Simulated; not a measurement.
# Lu2N6C3, a composed functional: a self-consistent calculation at fixed positions

Program: an electronic-structure code (development build), plane waves with its own PAW datasets. The cell is disordered. It was generated, and needn't be a real material.

## Input

Lengths are in Å, energies in eV and positions fractional. Keys for the starting density, mixing and convergence are left out.

```yaml
crystal:
  lattice:
    - [5.856841, -0.50114, -0.026085]
    - [1.968422, 4.847738, -0.308359]
    - [-0.462228, 0.436961, 5.887462]
  atoms:
    - { symbol: Lu, position: [0.541104, 0.10522, 0.878256] }
    - { symbol: Lu, position: [0.118763, 0.41348, 0.29702] }
    - { symbol: "N", position: [0.039589, 0.82886, 0.953083] }
    - { symbol: "N", position: [0.400316, 0.652869, 0.707351] }
    - { symbol: "N", position: [0.7515, 0.536974, 0.874002] }
    - { symbol: "N", position: [0.952554, 0.173167, 0.675059] }
    - { symbol: "N", position: [0.084245, 0.484775, 0.772837] }
    - { symbol: "N", position: [0.308478, 0.863303, 0.182454] }
    - { symbol: C, position: [0.606853, 0.532956, 0.180066] }
    - { symbol: C, position: [0.648653, 0.25583, 0.443655] }
    - { symbol: C, position: [0.902798, 0.982481, 0.258217] }
kpoints:
  mp_grid: { grid: [3, 4, 3], shift: [0.5, 0.5, 0.0] }
magnetization:
  spin_polarized: false
scf:
  occupations: { method: gaussian, width: 0.0744 }
  lower_state_search: "off"
hamiltonian:
  pseudopotentials: { kind: paw }
  xc: { exchange: r2scan, correlation: pbe }
basis:
  ecutwfc: 500
```

## Result

- Free energy: -32515.7246 eV per cell, -2955.9750 eV per atom (its zero depends on the PAW datasets)
- Energy extrapolated to zero smearing: -32515.7165 eV per cell
- Valence electrons: 92
- k-points at the start of the run: 18
- Spin: not polarised

Electrons near each atom are the smooth valence density's integral over a sphere (radii in Å: Lu 1.40, N 1.02, C 1.06). The spheres may overlap, only waves up to 11 Å⁻¹ are summed, and the values aren't ionic charges.

| Atom | Electrons |
|---|---|
| Lu 1 | 22.43 |
| Lu 2 | 22.40 |
| N 3 | 4.26 |
| N 4 | 4.23 |
| N 5 | 4.30 |
| N 6 | 4.26 |
| N 7 | 4.32 |
| N 8 | 4.33 |
| C 9 | 3.12 |
| C 10 | 3.11 |
| C 11 | 3.13 |

Long-wave Fourier components of the smooth valence density, as its integral over the cell times exp(-iG·r), in electrons:

| h k l | d, Å | Re | Im |
|---|---|---|---|
| 0 0 1 | 5.898 | 14.2 | -0.31 |
| 1 0 0 | 5.595 | 0.25 | -6.81 |
| 0 1 0 | 5.007 | -5.51 | -18.5 |
| 1 1 0 | 4.438 | -18.4 | 14.4 |
| 1 0 -1 | 4.247 | 0.12 | 27.1 |
| 1 0 1 | 3.894 | -29.1 | -14.2 |
| 0 1 1 | 3.830 | 13.9 | 19.8 |
| 0 1 -1 | 3.804 | 13.8 | -14.3 |
| 1 1 -1 | 3.658 | 1.16 | 1.39 |
| 1 1 1 | 3.444 | -9.71 | 14.0 |
| 1 -1 0 | 3.281 | -22.8 | 9.68 |
| 0 0 2 | 2.949 | -22.4 | 25.6 |
| 1 -1 -1 | 2.937 | -22.2 | -8.34 |
| 2 1 0 | 2.822 | -4.48 | 3.42 |

This state isn't known to be the ground state.
